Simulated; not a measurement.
# Al4Sr, PBE: a self-consistent calculation at fixed positions

Program: an electronic-structure code (development build), plane waves with its own PAW datasets. The cell is strained, with displaced atoms. It was generated, and needn't be a real material.

## Input

Lengths are in Å, energies in eV and positions fractional. Keys for the starting density, mixing and convergence are left out.

```yaml
crystal:
  lattice:
    - [-0.119204, 4.376588, -0.022236]
    - [4.22054, -0.119204, -0.028573]
    - [2.086311, 2.15643, -5.704361]
  atoms:
    - { symbol: Al, position: [0.743972, 0.224047, 0.501479] }
    - { symbol: Al, position: [0.272544, 0.757365, 0.512543] }
    - { symbol: Al, position: [0.436493, 0.4168, 0.212928] }
    - { symbol: Al, position: [0.57021, 0.588594, 0.800922] }
    - { symbol: Sr, position: [0.019745, 0.986396, 0.994414] }
kpoints:
  mp_grid: { grid: [5, 5, 3], shift: [0.0, 0.5, 0.5] }
magnetization:
  spin_polarized: false
scf:
  occupations: { method: fermi_dirac }
  lower_state_search: "off"
hamiltonian:
  pseudopotentials: { kind: paw }
  xc: pbe
basis:
  ecutwfc: 420
```

## Result

- Free energy: -5694.6825 eV per cell, -1138.9365 eV per atom (its zero depends on the PAW datasets)
- Energy extrapolated to zero smearing: -5694.6554 eV per cell
- Valence electrons: 22
- k-points at the start of the run: 38
- Spin: not polarised

Electrons near each atom are the smooth valence density's integral over a sphere (radii in Å: Al 1.40, Sr 1.40). The spheres may overlap, only waves up to 11 Å⁻¹ are summed, and the values aren't ionic charges.

| Atom | Electrons |
|---|---|
| Al 1 | 2.06 |
| Al 2 | 2.07 |
| Al 3 | 2.25 |
| Al 4 | 2.28 |
| Sr 5 | 8.14 |

Long-wave Fourier components of the smooth valence density, as its integral over the cell times exp(-iG·r), in electrons:

| h k l | d, Å | Re | Im |
|---|---|---|---|
| 0 0 1 | 5.678 | 4.91 | 0.40 |
| 1 0 1 | 4.094 | 4.94 | -0.49 |
| 1 0 0 | 4.065 | 3.62 | -0.71 |
| 0 1 1 | 3.970 | 3.97 | 0.85 |
| 0 1 0 | 3.935 | 4.25 | 0.58 |
| 1 -1 0 | 3.122 | 4.73 | -0.86 |
| 1 1 1 | 2.954 | 4.46 | -0.06 |
| 1 0 2 | 2.877 | 4.74 | -0.27 |
| 1 0 -1 | 2.847 | 4.44 | -0.68 |
| 0 0 2 | 2.839 | 4.32 | 0.30 |
| 0 1 2 | 2.836 | 4.77 | 0.61 |
| 0 1 -1 | 2.798 | 4.35 | 0.21 |
| 1 -1 -1 | 2.739 | 4.86 | -1.01 |
| 1 -1 1 | 2.733 | 4.68 | -0.80 |

This state isn't known to be the ground state.
